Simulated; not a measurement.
# B2Co3Hf, r2SCANh: a self-consistent calculation at fixed positions

Program: an electronic-structure code (development build), plane waves with its own PAW datasets. The cell is strained, with displaced atoms. It was generated, and needn't be a real material.

## Input

Lengths are in Å, energies in eV and positions fractional. Keys for the starting density, mixing and convergence are left out.

```yaml
crystal:
  lattice:
    - [2.387787, 4.13275, -0.060117]
    - [-2.44225, 4.164194, 0.036434]
    - [-0.060564, -0.008577, 2.970604]
  atoms:
    - { symbol: B, position: [0.33655, 0.330533, 0.000811], spin: 0.0 }
    - { symbol: B, position: [0.652837, 0.665707, 0.979432], spin: 0.0 }
    - { symbol: Co, position: [0.5056, 0.497482, 0.505239], spin: 3.0 }
    - { symbol: Co, position: [0.510783, 0.98529, 0.492007], spin: -3.0 }
    - { symbol: Co, position: [0.013452, 0.483543, 0.487652], spin: 3.0 }
    - { symbol: Hf, position: [0.995982, 0.006072, 0.994584], spin: 0.0 }
kpoints:
  mp_grid: { grid: [4, 4, 6], shift: [0, 0, 0] }
magnetization:
  spin_polarized: true
scf:
  occupations: { method: gaussian, width: 0.0106 }
hamiltonian:
  pseudopotentials: { kind: paw }
  xc: r2scanh
basis:
  ecutwfc: 500
```

## Result

- Free energy: -31437.5516 eV per cell, -5239.5919 eV per atom (its zero depends on the PAW datasets)
- Energy extrapolated to zero smearing: -31437.5516 eV per cell
- Valence electrons: 83
- k-points at the start of the run: 52
- Spin: collinear
- Total spin moment of the cell: about 0.5 μB

Electrons near each atom are the smooth valence density's integral over a sphere (radii in Å: B 1.15, Co 1.39, Hf 1.40). The spheres may overlap, only waves up to 11 Å⁻¹ are summed, and the values aren't ionic charges. The spin moments are the program's own, from other spheres that don't overlap.

| Atom | Electrons | Spin moment, μB |
|---|---|---|
| B 1 | 3.26 | -0.01 |
| B 2 | 3.33 | 0.00 |
| Co 3 | 17.83 | 0.73 |
| Co 4 | 17.72 | -0.95 |
| Co 5 | 17.69 | 0.78 |
| Hf 6 | 24.02 | 0.01 |

Long-wave Fourier components of the smooth valence density, as its integral over the cell times exp(-iG·r), in electrons:

| h k l | d, Å | Re | Im |
|---|---|---|---|
| 0 1 0 | 4.196 | 4.26 | -1.21 |
| 1 0 0 | 4.148 | 4.04 | 0.71 |
| 1 1 0 | 4.148 | 4.40 | -1.27 |
| 0 0 1 | 2.969 | -17.8 | -0.42 |
| 0 1 1 | 2.461 | 25.0 | 0.08 |
| 1 0 -1 | 2.459 | 25.3 | 0.39 |
| 1 1 -1 | 2.421 | 24.8 | -1.77 |
| 1 -1 0 | 2.413 | 5.61 | 4.29 |
| 1 2 0 | 2.413 | 5.28 | -0.56 |
| 1 1 1 | 2.407 | 24.9 | 2.72 |
| 0 1 -1 | 2.388 | 24.7 | -0.64 |
| 2 1 0 | 2.386 | 5.22 | 1.20 |
| 1 0 1 | 2.372 | 24.3 | -0.12 |
| 0 2 0 | 2.098 | 41.5 | 3.21 |

This state isn't known to be the ground state.
